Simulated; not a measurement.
# Ru8Th4, PBE: a self-consistent calculation at fixed positions

Program: an electronic-structure code (development build), plane waves with its own PAW datasets. The cell is strained, with displaced atoms. It was generated, and needn't be a real material.

## Input

Lengths are in Å, energies in eV and positions fractional. Keys for the starting density, mixing and convergence are left out.

```yaml
crystal:
  lattice:
    - [-3.988169, -0.041081, 3.894869]
    - [3.9568, -0.038531, 3.863499]
    - [0.00255, 7.546115, -0.079613]
  atoms:
    - { symbol: Ru, position: [0.007002, 0.251003, 0.62247] }
    - { symbol: Ru, position: [0.502159, 0.738336, 0.123462] }
    - { symbol: Ru, position: [0.241498, 0.49962, 0.873932] }
    - { symbol: Ru, position: [0.746344, 0.013014, 0.372749] }
    - { symbol: Ru, position: [0.253477, 0.995369, 0.379938] }
    - { symbol: Ru, position: [0.749972, 0.512473, 0.867674] }
    - { symbol: Ru, position: [0.000879, 0.746957, 0.628419] }
    - { symbol: Ru, position: [0.499456, 0.254387, 0.122942] }
    - { symbol: Th, position: [0.004753, 0.005442, 0.996432] }
    - { symbol: Th, position: [0.502785, 0.505653, 0.498661] }
    - { symbol: Th, position: [0.004599, 0.490327, 0.245865] }
    - { symbol: Th, position: [0.503577, 0.992513, 0.755478] }
kpoints:
  mp_grid: { grid: [3, 3, 3], shift: [0.0, 0.5, 0.0] }
magnetization:
  spin_polarized: false
scf:
  occupations: { method: fermi_dirac }
  lower_state_search: "off"
hamiltonian:
  pseudopotentials: { kind: paw }
  xc: pbe
basis:
  ecutwfc: 420
```

## Result

- Free energy: -99967.6742 eV per cell, -8330.6395 eV per atom (its zero depends on the PAW datasets)
- Energy extrapolated to zero smearing: -99967.4360 eV per cell
- Valence electrons: 176
- k-points at the start of the run: 14
- Spin: not polarised

Electrons near each atom are the smooth valence density's integral over a sphere (radii in Å: Ru 1.40, Th 1.40). The spheres may overlap, only waves up to 11 Å⁻¹ are summed, and the values aren't ionic charges.

| Atom | Electrons |
|---|---|
| Ru 1 | 15.19 |
| Ru 2 | 15.18 |
| Ru 3 | 15.22 |
| Ru 4 | 15.16 |
| Ru 5 | 15.16 |
| Ru 6 | 15.22 |
| Ru 7 | 15.21 |
| Ru 8 | 15.19 |
| Th 9 | 8.68 |
| Th 10 | 8.67 |
| Th 11 | 8.67 |
| Th 12 | 8.67 |

Long-wave Fourier components of the smooth valence density, as its integral over the cell times exp(-iG·r), in electrons:

| h k l | d, Å | Re | Im |
|---|---|---|---|
| 0 0 1 | 7.545 | 0.17 | 1.14 |
| 1 0 0 | 5.572 | 0.09 | -0.68 |
| 0 1 0 | 5.528 | -1.72 | 0.18 |
| 1 0 -1 | 4.516 | -21.3 | -22.4 |
| 0 1 -1 | 4.490 | -19.7 | 22.0 |
| 1 0 1 | 4.450 | -20.9 | 22.9 |
| 0 1 1 | 4.429 | -24.3 | -20.3 |
| 1 -1 0 | 3.972 | 0.07 | 1.03 |
| 1 1 0 | 3.878 | -0.58 | -1.01 |
| 0 0 2 | 3.772 | -0.42 | 0.42 |
| 1 -1 -1 | 3.516 | 0.90 | -0.38 |
| 1 -1 1 | 3.514 | 2.91 | 1.03 |
| 1 1 -1 | 3.479 | -0.96 | 3.58 |
| 1 1 1 | 3.421 | -0.38 | -1.69 |

This state isn't known to be the ground state.
